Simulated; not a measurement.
# P2Co2Nb8, r2SCAN: a self-consistent calculation at fixed positions

Program: an electronic-structure code (development build), plane waves with its own PAW datasets. The cell matches entry 1533943 of the Crystallography Open Database, at 0.974 times its volume per atom.

## Input

Lengths are in Å, energies in eV and positions fractional. Keys for the starting density, mixing and convergence are left out.

```yaml
crystal:
  lattice:
    - [6.06503224, 0.0, 0.0]
    - [0.0, 6.06503224, 0.0]
    - [0.0, 0.0, 4.95274617]
  atoms:
    - { symbol: P, position: [0.5, 0.5, 0.25] }
    - { symbol: P, position: [0.5, 0.5, 0.75] }
    - { symbol: Co, position: [0.0, 0.0, 0.25] }
    - { symbol: Co, position: [0.0, 0.0, 0.75] }
    - { symbol: Nb, position: [0.162, 0.662, 0.0] }
    - { symbol: Nb, position: [0.338, 0.162, 0.0] }
    - { symbol: Nb, position: [0.838, 0.338, 0.0] }
    - { symbol: Nb, position: [0.662, 0.838, 0.0] }
    - { symbol: Nb, position: [0.162, 0.338, 0.5] }
    - { symbol: Nb, position: [0.338, 0.838, 0.5] }
    - { symbol: Nb, position: [0.838, 0.662, 0.5] }
    - { symbol: Nb, position: [0.662, 0.162, 0.5] }
kpoints:
  mp_grid: { grid: [3, 3, 4], shift: [0.5, 0.5, 0.0] }
magnetization:
  spin_polarized: false
scf:
  occupations: { method: fermi_dirac }
  lower_state_search: "off"
hamiltonian:
  pseudopotentials: { kind: paw }
  xc: r2scan
basis:
  ecutwfc: 500
```

## Result

- Free energy: -48295.9406 eV per cell, -4024.6617 eV per atom (its zero depends on the PAW datasets)
- Energy extrapolated to zero smearing: -48295.7804 eV per cell
- Valence electrons: 148
- k-points at the start of the run: 9
- Spin: not polarised

Electrons near each atom are the smooth valence density's integral over a sphere (radii in Å: P 1.39, Co 1.39, Nb 1.40). The spheres may overlap, only waves up to 11 Å⁻¹ are summed, and the values aren't ionic charges.

| Atom | Electrons |
|---|---|
| P 1 | 5.35 |
| P 2 | 5.35 |
| Co 3 | 17.37 |
| Co 4 | 17.37 |
| Nb 5 | 11.52 |
| Nb 6 | 11.52 |
| Nb 7 | 11.52 |
| Nb 8 | 11.52 |
| Nb 9 | 11.52 |
| Nb 10 | 11.52 |
| Nb 11 | 11.52 |
| Nb 12 | 11.52 |

Long-wave Fourier components of the smooth valence density, as its integral over the cell times exp(-iG·r), in electrons:

| h k l | d, Å | Re | Im |
|---|---|---|---|
| 0 1 0 | 6.065 | 23.7 | 0.00 |
| 1 0 0 | 6.065 | 23.7 | 0.00 |
| 1 1 0 | 4.289 | 14.7 | 0.00 |
| 1 -1 0 | 4.289 | 14.7 | 0.00 |
| 0 2 0 | 3.033 | 4.31 | 0.00 |
| 2 0 0 | 3.033 | 4.31 | 0.00 |
| 1 2 0 | 2.712 | 21.1 | 0.00 |
| 1 -2 0 | 2.712 | 21.1 | 0.00 |
| 2 1 0 | 2.712 | 21.1 | 0.00 |
| 2 -1 0 | 2.712 | 21.1 | 0.00 |
| 0 0 2 | 2.476 | 17.4 | 0.00 |
| 1 2 1 | 2.379 | -30.1 | 0.00 |
| 1 2 -1 | 2.379 | -30.1 | 0.00 |
| 1 -2 1 | 2.379 | 30.1 | 0.00 |

This state isn't known to be the ground state.
